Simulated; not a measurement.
# Dy10Si6, PBE: a self-consistent calculation at fixed positions

Program: an electronic-structure code (development build), plane waves with its own PAW datasets. The cell matches entry 1536977 of the Crystallography Open Database, at 1.046 times its volume per atom.

## Input

Lengths are in Å, energies in eV and positions fractional. Keys for the starting density, mixing and convergence are left out.

```yaml
crystal:
  lattice:
    - [4.269208, 7.394481, 0.0]
    - [-4.269208, 7.394481, 0.0]
    - [0.0, 0.0, 6.409396]
  atoms:
    - { symbol: Dy, position: [0.6667, 0.6666, 0.0] }
    - { symbol: Dy, position: [0.3334, 0.3333, 0.5] }
    - { symbol: Dy, position: [0.3333, 0.3334, 0.0] }
    - { symbol: Dy, position: [0.6666, 0.6667, 0.5] }
    - { symbol: Dy, position: [0.24375, 0.75625, 0.25] }
    - { symbol: Dy, position: [0.24375, 0.0, 0.75] }
    - { symbol: Dy, position: [0.0, 0.24375, 0.25] }
    - { symbol: Dy, position: [0.75625, 0.24375, 0.75] }
    - { symbol: Dy, position: [0.75625, 0.0, 0.25] }
    - { symbol: Dy, position: [0.0, 0.75625, 0.75] }
    - { symbol: Si, position: [0.6065, 0.3935, 0.25] }
    - { symbol: Si, position: [0.6065, 0.0, 0.75] }
    - { symbol: Si, position: [0.0, 0.6065, 0.25] }
    - { symbol: Si, position: [0.3935, 0.6065, 0.75] }
    - { symbol: Si, position: [0.3935, 0.0, 0.25] }
    - { symbol: Si, position: [0.0, 0.3935, 0.75] }
kpoints:
  mp_grid: { grid: [3, 3, 3], shift: [0.0, 0.0, 0.5] }
magnetization:
  spin_polarized: false
scf:
  occupations: { method: fermi_dirac }
  lower_state_search: "off"
hamiltonian:
  pseudopotentials: { kind: paw }
  xc: pbe
basis:
  ecutwfc: 420
```

## Result

- Free energy: -109842.7090 eV per cell, -6865.1693 eV per atom (its zero depends on the PAW datasets)
- Energy extrapolated to zero smearing: -109838.9772 eV per cell
- Valence electrons: 224
- k-points at the start of the run: 10
- Spin: not polarised

Electrons near each atom are the smooth valence density's integral over a sphere (radii in Å: Dy 1.40, Si 1.40). The spheres may overlap, only waves up to 11 Å⁻¹ are summed, and the values aren't ionic charges.

| Atom | Electrons |
|---|---|
| Dy 1 | 17.94 |
| Dy 2 | 17.94 |
| Dy 3 | 17.94 |
| Dy 4 | 17.94 |
| Dy 5 | 17.87 |
| Dy 6 | 17.87 |
| Dy 7 | 17.87 |
| Dy 8 | 17.87 |
| Dy 9 | 17.87 |
| Dy 10 | 17.87 |
| Si 11 | 3.23 |
| Si 12 | 3.23 |
| Si 13 | 3.23 |
| Si 14 | 3.23 |
| Si 15 | 3.23 |
| Si 16 | 3.23 |

Long-wave Fourier components of the smooth valence density, as its integral over the cell times exp(-iG·r), in electrons:

| h k l | d, Å | Re | Im |
|---|---|---|---|
| 0 1 0 | 7.394 | -1.00 | 0.00 |
| 1 0 0 | 7.394 | -1.00 | 0.00 |
| 1 1 0 | 7.394 | -0.98 | 0.00 |
| 1 -1 0 | 4.269 | 27.5 | 0.00 |
| 1 2 0 | 4.269 | 27.5 | 0.00 |
| 2 1 0 | 4.269 | 27.5 | 0.00 |
| 0 2 0 | 3.697 | -52.3 | 0.00 |
| 2 0 0 | 3.697 | -52.3 | 0.00 |
| 2 2 0 | 3.697 | -52.4 | 0.00 |
| 1 -1 1 | 3.553 | 46.6 | 0.00 |
| 1 -1 -1 | 3.553 | -46.6 | 0.00 |
| 1 2 1 | 3.553 | 46.6 | 0.00 |
| 1 2 -1 | 3.553 | -46.6 | 0.00 |
| 2 1 1 | 3.553 | -46.6 | 0.00 |

This state isn't known to be the ground state.
